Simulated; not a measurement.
# S4Fe4, PBE: a self-consistent calculation at fixed positions

Program: an electronic-structure code (development build), plane waves with its own PAW datasets. The cell is a crystal's, with a point defect. It was generated, and needn't be a real material.

## Input

Lengths are in Å, energies in eV and positions fractional. Keys for the starting density, mixing and convergence are left out.

```yaml
crystal:
  lattice:
    - [5.225735, 3.043693, 0.033666]
    - [-1.706433, 2.982242, -0.016723]
    - [3.507805, 0.022837, 5.84552]
  atoms:
    - { symbol: S, position: [0.003514, 0.00652, 0.00159] }
    - { symbol: Fe, position: [0.4963, 0.522341, 0.020285] }
    - { symbol: Fe, position: [0.265831, 0.764017, 0.491593] }
    - { symbol: Fe, position: [0.751749, 0.236584, 0.492352] }
    - { symbol: S, position: [0.045087, 0.657665, 0.240379] }
    - { symbol: S, position: [0.550573, 0.118679, 0.245262] }
    - { symbol: S, position: [0.440898, 0.881421, 0.76036] }
    - { symbol: Fe, position: [0.952071, 0.384286, 0.744701] }
kpoints:
  mp_grid: { grid: [4, 6, 3], shift: [0.5, 0.5, 0.0] }
magnetization:
  spin_polarized: false
scf:
  occupations: { method: fermi_dirac }
  lower_state_search: "off"
hamiltonian:
  pseudopotentials: { kind: paw }
  xc: pbe
basis:
  ecutwfc: 420
```

## Result

- Free energy: -21525.9862 eV per cell, -2690.7483 eV per atom (its zero depends on the PAW datasets)
- Energy extrapolated to zero smearing: -21525.7261 eV per cell
- Valence electrons: 88
- k-points at the start of the run: 36
- Spin: not polarised

Electrons near each atom are the smooth valence density's integral over a sphere (radii in Å: S 1.32, Fe 1.40). The spheres may overlap, only waves up to 11 Å⁻¹ are summed, and the values aren't ionic charges.

| Atom | Electrons |
|---|---|
| S 1 | 5.35 |
| Fe 2 | 15.64 |
| Fe 3 | 15.57 |
| Fe 4 | 15.54 |
| S 5 | 5.39 |
| S 6 | 5.44 |
| S 7 | 5.33 |
| Fe 8 | 15.48 |

Long-wave Fourier components of the smooth valence density, as the integral over the cell of the density times exp(-iG·r), in electrons:

| h k l | d, Å | Re | Im |
|---|---|---|---|
| 0 0 1 | 5.820 | -9.55 | 6.36 |
| 1 0 1 | 5.391 | -11.5 | 10.3 |
| 1 0 0 | 5.342 | -1.52 | 2.35 |
| 0 1 -1 | 3.304 | -17.3 | 8.03 |
| 0 1 0 | 3.287 | -13.1 | -3.95 |
| 1 0 2 | 3.282 | -18.1 | -1.23 |
| 1 0 -1 | 3.249 | -5.92 | -10.8 |
| 2 0 1 | 3.023 | 25.6 | 4.40 |
| 1 1 0 | 2.997 | 27.4 | -10.2 |
| 1 -1 1 | 2.977 | 28.2 | -8.35 |
| 0 0 2 | 2.910 | 17.2 | -1.48 |
| 2 0 2 | 2.695 | -22.5 | -7.90 |
| 2 0 0 | 2.671 | 5.21 | 7.85 |
| 1 1 -1 | 2.668 | -22.8 | 7.35 |

This state isn't known to be the ground state. Spin polarisation was switched off, and a magnetic state may lie much lower.
